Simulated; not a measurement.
# N4Be4Ca2, PBE: a self-consistent calculation at fixed positions

Program: an electronic-structure code (development build), plane waves with its own PAW datasets. The cell is strained, with displaced atoms. It was generated, and needn't be a real material.

## Input

Lengths are in Å, energies in eV and positions fractional. Keys for the starting density, mixing and convergence are left out.

```yaml
crystal:
  lattice:
    - [-2.703501, 2.70621, 3.345497]
    - [2.703004, -2.702831, 3.342363]
    - [2.703382, 2.702711, -3.342765]
  atoms:
    - { symbol: "N", position: [0.322055, 0.823641, 0.16751] }
    - { symbol: "N", position: [0.854882, 0.669845, 0.53522] }
    - { symbol: "N", position: [0.670021, 0.145349, 0.82912] }
    - { symbol: "N", position: [0.155196, 0.333091, 0.496677] }
    - { symbol: Be, position: [0.872956, 0.361166, 0.226494] }
    - { symbol: Be, position: [0.372942, 0.091747, 0.50264] }
    - { symbol: Be, position: [0.104466, 0.607088, 0.790121] }
    - { symbol: Be, position: [0.608551, 0.877127, 0.515438] }
    - { symbol: Ca, position: [0.238855, 0.22818, 0.964818] }
    - { symbol: Ca, position: [0.783084, 0.75741, 0.981159] }
kpoints:
  mp_grid: { grid: [4, 4, 5], shift: [0.0, 0.0, 0.5] }
magnetization:
  spin_polarized: false
scf:
  occupations: { method: fermi_dirac }
  lower_state_search: "off"
hamiltonian:
  pseudopotentials: { kind: paw }
  xc: pbe
basis:
  ecutwfc: 420
```

## Result

- Free energy: -5548.8881 eV per cell, -554.8888 eV per atom (its zero depends on the PAW datasets)
- Energy extrapolated to zero smearing: -5548.8881 eV per cell
- Valence electrons: 48
- k-points at the start of the run: 42
- Spin: not polarised

Electrons near each atom are the smooth valence density's integral over a sphere (radii in Å: N 1.02, Be 1.31, Ca 1.40). The spheres may overlap, only waves up to 11 Å⁻¹ are summed, and the values aren't ionic charges.

| Atom | Electrons |
|---|---|
| N 1 | 5.28 |
| N 2 | 5.09 |
| N 3 | 5.32 |
| N 4 | 5.05 |
| Be 5 | 4.24 |
| Be 6 | 4.39 |
| Be 7 | 4.72 |
| Be 8 | 4.64 |
| Ca 9 | 8.67 |
| Ca 10 | 8.79 |

Long-wave Fourier components of the smooth valence density, as the integral over the cell of the density times exp(-iG·r), in electrons:

| h k l | d, Å | Re | Im |
|---|---|---|---|
| 1 0 0 | 4.208 | 3.10 | -0.39 |
| 1 0 -1 | 4.205 | 2.38 | -0.47 |
| 0 1 0 | 4.204 | 1.80 | 0.61 |
| 0 1 -1 | 4.204 | 1.11 | 0.00 |
| 1 -1 0 | 3.824 | 6.55 | -0.94 |
| 0 0 1 | 3.824 | 7.64 | 3.26 |
| 1 1 -1 | 3.344 | 6.49 | 4.35 |
| 1 -1 1 | 2.704 | 4.63 | 1.02 |
| 1 -1 -1 | 2.703 | 3.78 | -2.92 |
| 2 0 -1 | 2.518 | -13.3 | 2.53 |
| 1 1 0 | 2.518 | -12.9 | 0.79 |
| 1 1 -2 | 2.516 | -12.4 | 2.56 |
| 0 2 -1 | 2.516 | -13.9 | -0.36 |
| 2 -1 0 | 2.275 | 8.12 | -0.67 |

This state isn't known to be the ground state.
